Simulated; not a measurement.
# SbPtTb, a composed functional: a self-consistent calculation at fixed positions

Program: an electronic-structure code (development build), plane waves with its own PAW datasets. The cell is a known structure type with other elements put in, then strained and with its atoms displaced. It was generated, and needn't be a real material.

## Input

Lengths are in Å, energies in eV and positions fractional. Keys for the starting density, mixing and convergence are left out.

```yaml
crystal:
  lattice:
    - [0.009415, 3.362382, 3.345883]
    - [3.356766, -0.001757, 3.357055]
    - [3.352342, 3.369129, 0.002668]
  atoms:
    - { symbol: Sb, position: [0.970923, 0.014545, 0.004282] }
    - { symbol: Pt, position: [0.22036, 0.26805, 0.306061] }
    - { symbol: Tb, position: [0.468175, 0.609424, 0.480061] }
kpoints:
  mp_grid: { grid: [5, 5, 5], shift: [0.0, 0.0, 0.5] }
magnetization:
  spin_polarized: false
scf:
  occupations: { method: fermi_dirac }
  lower_state_search: "off"
hamiltonian:
  pseudopotentials: { kind: paw }
  xc:
    exchange: { pbe: { weight: 1.0, kappa: 0.715, mu: 0.1952 } }
    correlation: lda
basis:
  ecutwfc: 420
```

## Result

- Free energy: -29078.0304 eV per cell, -9692.6768 eV per atom (its zero depends on the PAW datasets)
- Energy extrapolated to zero smearing: -29077.7703 eV per cell
- Valence electrons: 52
- k-points at the start of the run: 63
- Spin: not polarised

Electrons near each atom are the smooth valence density's integral over a sphere (radii in Å: Sb 1.40, Pt 1.40, Tb 1.40). The spheres may overlap, only waves up to 11 Å⁻¹ are summed, and the values aren't ionic charges.

| Atom | Electrons |
|---|---|
| Sb 1 | 13.21 |
| Pt 2 | 17.13 |
| Tb 3 | 17.02 |

Long-wave Fourier components of the smooth valence density, as its integral over the cell times exp(-iG·r), in electrons:

| h k l | d, Å | Re | Im |
|---|---|---|---|
| 0 1 0 | 3.881 | -1.44 | -5.45 |
| 1 1 1 | 3.879 | 1.44 | 18.3 |
| 0 0 1 | 3.874 | -7.59 | -14.5 |
| 1 0 0 | 3.864 | -0.53 | -13.8 |
| 1 0 1 | 3.367 | 9.76 | 7.56 |
| 1 1 0 | 3.350 | 8.84 | -5.91 |
| 0 1 1 | 3.350 | 9.59 | -2.48 |
| 0 1 -1 | 2.378 | 21.7 | -5.32 |
| 1 1 2 | 2.376 | 23.1 | -6.92 |
| 1 2 1 | 2.374 | 19.4 | -11.6 |
| 1 -1 0 | 2.373 | 20.7 | 11.7 |
| 2 1 1 | 2.372 | 24.5 | -0.58 |
| 1 0 -1 | 2.364 | 23.4 | 6.45 |
| 1 0 2 | 2.030 | 2.05 | 2.91 |

This state isn't known to be the ground state.
